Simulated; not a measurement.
# DyRu3B2, PBE: a self-consistent calculation at fixed positions

Program: an electronic-structure code (development build), plane waves with its own PAW datasets. The cell matches entry 1510662 of the Crystallography Open Database, at 1.014 times its volume per atom.

## Input

Lengths are in Å, energies in eV and positions fractional. Keys for the starting density, mixing and convergence are left out.

```yaml
crystal:
  lattice:
    - [5.51112095, 0.0, 0.0]
    - [-2.75556048, 4.77277141, 0.0]
    - [0.0, 0.0, 3.02533914]
  atoms:
    - { symbol: Dy, position: [0.0, 0.0, 0.0] }
    - { symbol: Ru, position: [0.5, 0.0, 0.5] }
    - { symbol: Ru, position: [0.5, 0.5, 0.5] }
    - { symbol: Ru, position: [0.0, 0.5, 0.5] }
    - { symbol: B, position: [0.3333, 0.6667, 0.0] }
    - { symbol: B, position: [0.6666, 0.3333, 0.0] }
kpoints:
  mp_grid: { grid: [4, 4, 6], shift: [0.0, 0.0, 0.0] }
magnetization:
  spin_polarized: true
scf:
  occupations: { method: fermi_dirac }
hamiltonian:
  pseudopotentials: { kind: paw }
  xc: pbe
basis:
  ecutwfc: 420
```

## Result

- Free energy: -28555.9658 eV per cell, -4759.3276 eV per atom (its zero depends on the PAW datasets)
- Energy extrapolated to zero smearing: -28555.8406 eV per cell
- Valence electrons: 74
- k-points at the start of the run: 52 (the crystal's symmetry wasn't imposed)
- Spin: collinear
- Total spin moment of the cell: about 4.9 μB

Electrons near each atom are the smooth valence density's integral over a sphere (radii in Å: Dy 1.40, Ru 1.40, B 1.15). The spheres may overlap, only waves up to 11 Å⁻¹ are summed, and the values aren't ionic charges. The spin moments are the program's own, from other spheres that don't overlap.

| Atom | Electrons | Spin moment, μB |
|---|---|---|
| Dy 1 | 17.88 | 4.79 |
| Ru 2 | 15.50 | 0.01 |
| Ru 3 | 15.49 | 0.03 |
| Ru 4 | 15.49 | 0.03 |
| B 5 | 3.14 | -0.01 |
| B 6 | 3.14 | -0.01 |

Long-wave Fourier components of the smooth valence density, as its integral over the cell times exp(-iG·r), in electrons:

| h k l | d, Å | Re | Im |
|---|---|---|---|
| 0 1 0 | 4.773 | 1.01 | 0.00 |
| 1 -1 0 | 4.773 | 1.01 | 0.00 |
| 1 0 0 | 4.773 | 1.01 | 0.00 |
| 0 0 1 | 3.025 | -13.7 | 0.00 |
| 1 -2 0 | 2.756 | 5.09 | 0.00 |
| 1 1 0 | 2.756 | 5.09 | 0.00 |
| 2 -1 0 | 2.756 | 5.09 | 0.00 |
| 0 1 1 | 2.555 | 18.2 | 0.00 |
| 0 1 -1 | 2.555 | 18.2 | 0.00 |
| 1 -1 1 | 2.555 | 18.2 | 0.00 |
| 1 -1 -1 | 2.555 | 18.2 | 0.00 |
| 1 0 1 | 2.555 | 18.2 | 0.00 |
| 1 0 -1 | 2.555 | 18.2 | 0.00 |
| 0 2 0 | 2.386 | 31.9 | 0.00 |

This state isn't known to be the ground state. An open f shell has many self-consistent states, and a run often ends in a higher one.
